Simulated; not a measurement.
# Re2Ni2Ga4, a composed functional: a self-consistent calculation at fixed positions

Program: an electronic-structure code (development build), plane waves with its own PAW datasets. The cell is a known structure type with other elements put in, then strained and with its atoms displaced. It was generated, and needn't be a real material.

## Input

Lengths are in Å, energies in eV and positions fractional. Keys for the starting density, mixing and convergence are left out.

```yaml
crystal:
  lattice:
    - [3.917853, 0.053303, -0.020968]
    - [1.890857, -4.89822, -0.106819]
    - [0.03596, -0.129376, -6.352522]
  atoms:
    - { symbol: Re, position: [0.447914, 0.112147, 0.258578] }
    - { symbol: Re, position: [0.561447, 0.884743, 0.752664] }
    - { symbol: Ni, position: [0.29329, 0.429071, 0.739017] }
    - { symbol: Ni, position: [0.710891, 0.549233, 0.26139] }
    - { symbol: Ga, position: [0.158933, 0.692474, 0.442781] }
    - { symbol: Ga, position: [0.846973, 0.306694, 0.949064] }
    - { symbol: Ga, position: [0.861539, 0.317801, 0.560131] }
    - { symbol: Ga, position: [0.181629, 0.668741, 0.054863] }
kpoints:
  mp_grid: { grid: [5, 4, 3], shift: [0.0, 0.5, 0.5] }
magnetization:
  spin_polarized: false
scf:
  occupations: { method: gaussian, width: 0.0221 }
  lower_state_search: "off"
hamiltonian:
  pseudopotentials: { kind: paw }
  xc: { exchange: pbe, correlation: lyp }
basis:
  ecutwfc: 420
```

## Result

- Free energy: -48518.4245 eV per cell, -6064.8031 eV per atom (its zero depends on the PAW datasets)
- Energy extrapolated to zero smearing: -48518.4237 eV per cell
- Valence electrons: 118
- k-points at the start of the run: 30
- Spin: not polarised

Electrons near each atom are the smooth valence density's integral over a sphere (radii in Å: Re 1.40, Ni 1.38, Ga 1.40). The spheres may overlap, only waves up to 11 Å⁻¹ are summed, and the values aren't ionic charges.

| Atom | Electrons |
|---|---|
| Re 1 | 13.21 |
| Re 2 | 13.24 |
| Ni 3 | 18.12 |
| Ni 4 | 18.15 |
| Ga 5 | 12.40 |
| Ga 6 | 12.30 |
| Ga 7 | 12.48 |
| Ga 8 | 12.30 |

Long-wave Fourier components of the smooth valence density, as its integral over the cell times exp(-iG·r), in electrons:

| h k l | d, Å | Re | Im |
|---|---|---|---|
| 0 0 1 | 6.348 | -2.56 | -0.06 |
| 0 1 0 | 4.920 | -29.8 | -2.31 |
| 0 1 1 | 3.967 | 11.4 | 0.52 |
| 0 1 -1 | 3.816 | -9.58 | -1.32 |
| 1 0 0 | 3.674 | -4.34 | -1.02 |
| 1 1 0 | 3.605 | -0.01 | -0.97 |
| 1 0 -1 | 3.185 | -11.1 | -0.48 |
| 1 0 1 | 3.175 | 9.52 | 0.79 |
| 0 0 2 | 3.174 | -16.4 | 0.68 |
| 1 1 1 | 3.170 | -9.10 | -1.89 |
| 1 1 -1 | 3.101 | 12.7 | 2.77 |
| 0 1 2 | 2.717 | 0.31 | 3.13 |
| 0 1 -2 | 2.620 | 4.72 | -0.71 |
| 1 -1 0 | 2.550 | -23.9 | 2.31 |

This state isn't known to be the ground state.
